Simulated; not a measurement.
# Cd4P6Br2, PBE: a self-consistent calculation at fixed positions

Program: an electronic-structure code (development build), plane waves with its own PAW datasets. The cell matches entry 1001296 of the Crystallography Open Database, at 1.044 times its volume per atom.

## Input

Lengths are in Å, energies in eV and positions fractional. Keys for the starting density, mixing and convergence are left out.

```yaml
crystal:
  lattice:
    - [4.097063, 4.609893, 0.0]
    - [4.097063, -4.609893, 0.0]
    - [1.366634, 0.0, -7.520081]
  atoms:
    - { symbol: Cd, position: [0.147, 0.853, 0.0] }
    - { symbol: Cd, position: [0.853, 0.147, 0.5] }
    - { symbol: Cd, position: [0.651, 0.357, 0.92] }
    - { symbol: Cd, position: [0.357, 0.651, 0.42] }
    - { symbol: P, position: [0.168, 0.092, 0.685] }
    - { symbol: P, position: [0.092, 0.168, 0.185] }
    - { symbol: P, position: [0.042, 0.458, 0.995] }
    - { symbol: P, position: [0.458, 0.042, 0.495] }
    - { symbol: P, position: [0.418, 0.338, 0.21] }
    - { symbol: P, position: [0.338, 0.418, 0.71] }
    - { symbol: Br, position: [0.623, 0.875, 0.93] }
    - { symbol: Br, position: [0.875, 0.623, 0.43] }
kpoints:
  mp_grid: { grid: [3, 3, 3], shift: [0.0, 0.0, 0.0] }
magnetization:
  spin_polarized: false
scf:
  occupations: { method: fermi_dirac }
  lower_state_search: "off"
hamiltonian:
  pseudopotentials: { kind: paw }
  xc: pbe
basis:
  ecutwfc: 420
```

## Result

- Free energy: -43120.4311 eV per cell, -3593.3693 eV per atom (its zero depends on the PAW datasets)
- Energy extrapolated to zero smearing: -43120.4300 eV per cell
- Valence electrons: 124
- k-points at the start of the run: 10
- Spin: not polarised

Electrons near each atom are the smooth valence density's integral over a sphere (radii in Å: Cd 1.40, P 1.39, Br 1.40). The spheres may overlap, only waves up to 11 Å⁻¹ are summed, and the values aren't ionic charges.

| Atom | Electrons |
|---|---|
| Cd 1 | 18.76 |
| Cd 2 | 18.76 |
| Cd 3 | 18.75 |
| Cd 4 | 18.75 |
| P 5 | 4.68 |
| P 6 | 4.68 |
| P 7 | 4.49 |
| P 8 | 4.49 |
| P 9 | 4.48 |
| P 10 | 4.48 |
| Br 11 | 6.05 |
| Br 12 | 6.05 |

Long-wave Fourier components of the smooth valence density, as the integral over the cell of the density times exp(-iG·r), in electrons:

| h k l | d, Å | Re | Im |
|---|---|---|---|
| 0 1 0 | 6.069 | -0.34 | -4.17 |
| 1 0 0 | 6.069 | -0.34 | -4.17 |
| 0 1 1 | 5.068 | 10.0 | 5.17 |
| 1 0 1 | 5.068 | -10.0 | -5.17 |
| 1 -1 0 | 4.610 | -12.4 | 0.00 |
| 0 1 -1 | 4.440 | -11.2 | 0.28 |
| 1 0 -1 | 4.440 | 11.2 | -0.28 |
| 1 1 0 | 4.031 | 48.4 | -1.66 |
| 1 -1 1 | 3.930 | 10.5 | -45.5 |
| 1 -1 -1 | 3.930 | -10.5 | -45.5 |
| 0 0 2 | 3.760 | 49.1 | 26.0 |
| 0 1 2 | 3.408 | 1.02 | -8.45 |
| 1 0 2 | 3.408 | 1.02 | -8.45 |
| 0 2 0 | 3.034 | -11.6 | 0.30 |

This state isn't known to be the ground state.
